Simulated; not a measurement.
# Hg2Ag2Ti2O8, a composed functional: a self-consistent calculation at fixed positions

Program: an electronic-structure code (development build), plane waves with its own PAW datasets. The cell is a known structure type with other elements put in, at an estimated volume. It was generated, and needn't be a real material.

## Input

Lengths are in Å, energies in eV and positions fractional. Keys for the starting density, mixing and convergence are left out.

```yaml
crystal:
  lattice:
    - [0.0, 5.644927, 0.0]
    - [5.034499, -2.822463, 0.0]
    - [0.573568, 0.0, -7.190065]
  atoms:
    - { symbol: Hg, position: [0.0005, 0.0, 0.5] }
    - { symbol: Hg, position: [0.9999, 0.0, 0.0] }
    - { symbol: Ag, position: [0.63863, 0.27806, 0.24478] }
    - { symbol: Ag, position: [0.36057, 0.72194, 0.75522] }
    - { symbol: Ti, position: [0.68256, 0.37192, 0.7516] }
    - { symbol: Ti, position: [0.31064, 0.62808, 0.2484] }
    - { symbol: O, position: [0.341, 0.282, 0.7685] }
    - { symbol: O, position: [0.059, 0.718, 0.2315] }
    - { symbol: O, position: [0.9223, 0.735, 0.738] }
    - { symbol: O, position: [0.1873, 0.265, 0.262] }
    - { symbol: O, position: [0.4965, 0.751, 0.4481] }
    - { symbol: O, position: [0.7455, 0.249, 0.5519] }
    - { symbol: O, position: [0.7728, 0.2396, 0.949] }
    - { symbol: O, position: [0.5332, 0.7604, 0.051] }
kpoints:
  mp_grid: { grid: [4, 4, 3], shift: [0.0, 0.5, 0.5] }
magnetization:
  spin_polarized: false
scf:
  occupations: { method: gaussian, width: 0.0207 }
  lower_state_search: "off"
hamiltonian:
  pseudopotentials: { kind: paw }
  xc: { exchange: r2scan, correlation: pbesol }
basis:
  ecutwfc: 500
```

## Result

- Free energy: -52481.5162 eV per cell, -3748.6797 eV per atom (its zero depends on the PAW datasets)
- Energy extrapolated to zero smearing: -52481.5136 eV per cell
- Valence electrons: 150
- k-points at the start of the run: 16
- Spin: not polarised

Electrons near each atom are the smooth valence density's integral over a sphere (radii in Å: Hg 1.40, Ag 1.40, Ti 1.40, O 0.95). The spheres may overlap, only waves up to 11 Å⁻¹ are summed, and the values aren't ionic charges.

| Atom | Electrons |
|---|---|
| Hg 1 | 18.49 |
| Hg 2 | 18.35 |
| Ag 3 | 17.75 |
| Ag 4 | 17.75 |
| Ti 5 | 12.99 |
| Ti 6 | 12.99 |
| O 7 | 5.70 |
| O 8 | 5.70 |
| O 9 | 5.71 |
| O 10 | 5.71 |
| O 11 | 5.68 |
| O 12 | 5.68 |
| O 13 | 5.69 |
| O 14 | 5.69 |

Long-wave Fourier components of the smooth valence density, as its integral over the cell times exp(-iG·r), in electrons:

| h k l | d, Å | Re | Im |
|---|---|---|---|
| 0 0 1 | 7.190 | 1.81 | 0.00 |
| 0 1 0 | 5.019 | 11.6 | 0.00 |
| 1 0 0 | 4.920 | 3.65 | 2.57 |
| 1 -1 0 | 4.920 | 3.65 | 2.57 |
| 0 1 1 | 4.278 | -10.4 | 0.00 |
| 1 0 1 | 4.136 | -0.90 | -1.25 |
| 1 -1 -1 | 4.136 | -0.90 | -1.25 |
| 1 0 -1 | 3.989 | 0.87 | 2.42 |
| 1 -1 1 | 3.989 | 0.87 | 2.42 |
| 0 1 -1 | 3.970 | 10.3 | 0.00 |
| 0 0 2 | 3.595 | -19.6 | 0.00 |
| 0 1 2 | 3.039 | 44.7 | 0.00 |
| 1 0 2 | 2.958 | 35.4 | 13.6 |
| 1 -1 -2 | 2.958 | 35.4 | 13.6 |

This state isn't known to be the ground state.
